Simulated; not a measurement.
# Cu2CaS2, PBE0: a self-consistent calculation at fixed positions

Program: an electronic-structure code (development build), plane waves with its own PAW datasets. The cell is strained, with displaced atoms. It was generated, and needn't be a real material.

## Input

Lengths are in Å, energies in eV and positions fractional. Keys for the starting density, mixing and convergence are left out.

```yaml
crystal:
  lattice:
    - [1.996357, 3.462349, 0.039161]
    - [-2.012092, 3.471433, 0.029749]
    - [0.015582, 0.065868, 6.541691]
  atoms:
    - { symbol: Cu, position: [0.325996, 0.359278, 0.369383], spin: 1.0 }
    - { symbol: Cu, position: [0.693223, 0.663786, 0.617003], spin: 1.0 }
    - { symbol: Ca, position: [0.00631, 0.998087, 0.003913] }
    - { symbol: S, position: [0.282545, 0.387924, 0.71899] }
    - { symbol: S, position: [0.760656, 0.593076, 0.236206] }
kpoints:
  mp_grid: { grid: [3, 3, 2], shift: [0, 0, 0] }
magnetization:
  spin_polarized: true
scf:
  occupations: { method: fermi_dirac }
hamiltonian:
  pseudopotentials: { kind: paw }
  xc: pbe0
basis:
  ecutwfc: 420
```

## Result

The hybrid ran on the mesh above. Its free energy and density were then corrected to a 5×5×3 mesh, by adding the change that a PBE run showed between the two meshes.

- Free energy: -16876.9075 eV per cell, -3375.3815 eV per atom (its zero depends on the PAW datasets)
- Valence electrons: 60
- k-points at the start of the run: 10
- Spin: collinear, with every site's spin moment under 0.01 μB

Electrons near each atom are the smooth valence density's integral over a sphere (radii in Å: Cu 1.40, Ca 1.40, S 1.32). The spheres may overlap, only waves up to 11 Å⁻¹ are summed, and the values aren't ionic charges.

| Atom | Electrons |
|---|---|
| Cu 1 | 18.69 |
| Cu 2 | 18.62 |
| Ca 3 | 8.44 |
| S 4 | 5.54 |
| S 5 | 5.56 |

Long-wave Fourier components of the smooth valence density, as its integral over the cell times exp(-iG·r), in electrons:

| h k l | d, Å | Re | Im |
|---|---|---|---|
| 0 0 1 | 6.541 | -17.5 | -1.36 |
| 0 1 0 | 3.477 | -16.9 | 1.06 |
| 1 1 0 | 3.466 | -13.1 | 2.19 |
| 1 0 0 | 3.463 | -6.65 | 0.60 |
| 0 0 2 | 3.270 | 0.56 | -1.98 |
| 1 1 1 | 3.088 | 29.7 | -3.18 |
| 1 0 1 | 3.079 | 0.80 | -0.15 |
| 0 1 1 | 3.078 | 4.30 | 0.79 |
| 0 1 -1 | 3.063 | 31.4 | -2.88 |
| 1 0 -1 | 3.043 | 27.7 | -1.39 |
| 1 1 -1 | 3.038 | 3.36 | 0.18 |
| 1 1 2 | 2.403 | -16.1 | 1.14 |
| 1 0 2 | 2.395 | 28.2 | 0.15 |
| 0 1 2 | 2.389 | 27.7 | 0.89 |

This state isn't known to be the ground state.
